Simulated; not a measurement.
# H4Ge4Sr4Ga4, PBE: a self-consistent calculation at fixed positions

Program: an electronic-structure code (development build), plane waves with its own PAW datasets. The cell is strained, with displaced atoms. It was generated, and needn't be a real material.

## Input

Lengths are in Å, energies in eV and positions fractional. Keys for the starting density, mixing and convergence are left out.

```yaml
crystal:
  lattice:
    - [4.231812, -0.07805, -4.989659]
    - [-4.263783, 7.255586, 0.087376]
    - [2.209709, 3.732313, 5.126287]
  atoms:
    - { symbol: H, position: [0.386132, 0.542315, 0.298093] }
    - { symbol: H, position: [0.360532, 0.020323, 0.27413] }
    - { symbol: H, position: [0.875835, 0.272219, 0.78924] }
    - { symbol: H, position: [0.864038, 0.774722, 0.795745] }
    - { symbol: Ge, position: [0.448161, 0.887076, 0.879498] }
    - { symbol: Ge, position: [0.419004, 0.401109, 0.86886] }
    - { symbol: Ge, position: [0.91173, 0.12814, 0.376875] }
    - { symbol: Ge, position: [0.951466, 0.66055, 0.407106] }
    - { symbol: Sr, position: [0.011073, 0.981993, 0.04235] }
    - { symbol: Sr, position: [0.023818, 0.510566, 0.981834] }
    - { symbol: Sr, position: [0.484567, 0.736023, 0.504962] }
    - { symbol: Sr, position: [0.522059, 0.255854, 0.50709] }
    - { symbol: Ga, position: [0.072046, 0.385004, 0.595048] }
    - { symbol: Ga, position: [0.013629, 0.85956, 0.585286] }
    - { symbol: Ga, position: [0.572926, 0.625117, 0.098048] }
    - { symbol: Ga, position: [0.554785, 0.146565, 0.097465] }
kpoints:
  mp_grid: { grid: [3, 3, 3], shift: [0.5, 0.5, 0.5] }
magnetization:
  spin_polarized: false
scf:
  occupations: { method: fermi_dirac }
  lower_state_search: "off"
hamiltonian:
  pseudopotentials: { kind: paw }
  xc: pbe
basis:
  ecutwfc: 420
```

## Result

- Free energy: -46558.1805 eV per cell, -2909.8863 eV per atom (its zero depends on the PAW datasets)
- Energy extrapolated to zero smearing: -46558.1740 eV per cell
- Valence electrons: 152
- k-points at the start of the run: 14
- Spin: not polarised

Electrons near each atom are the smooth valence density's integral over a sphere (radii in Å: H 0.66, Ge 1.40, Sr 1.40, Ga 1.40). The spheres may overlap, only waves up to 11 Å⁻¹ are summed, and the values aren't ionic charges.

| Atom | Electrons |
|---|---|
| H 1 | 0.66 |
| H 2 | 0.67 |
| H 3 | 0.65 |
| H 4 | 0.66 |
| Ge 5 | 12.92 |
| Ge 6 | 13.16 |
| Ge 7 | 13.04 |
| Ge 8 | 13.23 |
| Sr 9 | 8.08 |
| Sr 10 | 8.05 |
| Sr 11 | 8.10 |
| Sr 12 | 8.03 |
| Ga 13 | 12.16 |
| Ga 14 | 12.31 |
| Ga 15 | 12.15 |
| Ga 16 | 12.11 |

Long-wave Fourier components of the smooth valence density, as its integral over the cell times exp(-iG·r), in electrons:

| h k l | d, Å | Re | Im |
|---|---|---|---|
| 0 1 0 | 7.705 | -2.25 | 4.48 |
| 0 0 1 | 6.071 | -2.66 | 0.66 |
| 1 0 0 | 5.860 | 0.39 | 1.87 |
| 1 -1 0 | 5.377 | 2.66 | 1.37 |
| 0 1 1 | 5.375 | -1.01 | -8.84 |
| 1 -1 -1 | 5.301 | 3.63 | 1.84 |
| 1 0 -1 | 5.033 | -57.3 | 1.60 |
| 0 1 -1 | 4.330 | 1.14 | 3.79 |
| 1 1 0 | 4.176 | 1.38 | 11.2 |
| 1 -2 -1 | 3.911 | 4.34 | 0.28 |
| 0 2 0 | 3.853 | -3.58 | 0.26 |
| 1 0 1 | 3.701 | -20.3 | -7.52 |
| 1 -2 0 | 3.682 | -16.6 | -9.98 |
| 0 2 1 | 3.633 | -22.8 | 2.81 |

This state isn't known to be the ground state.
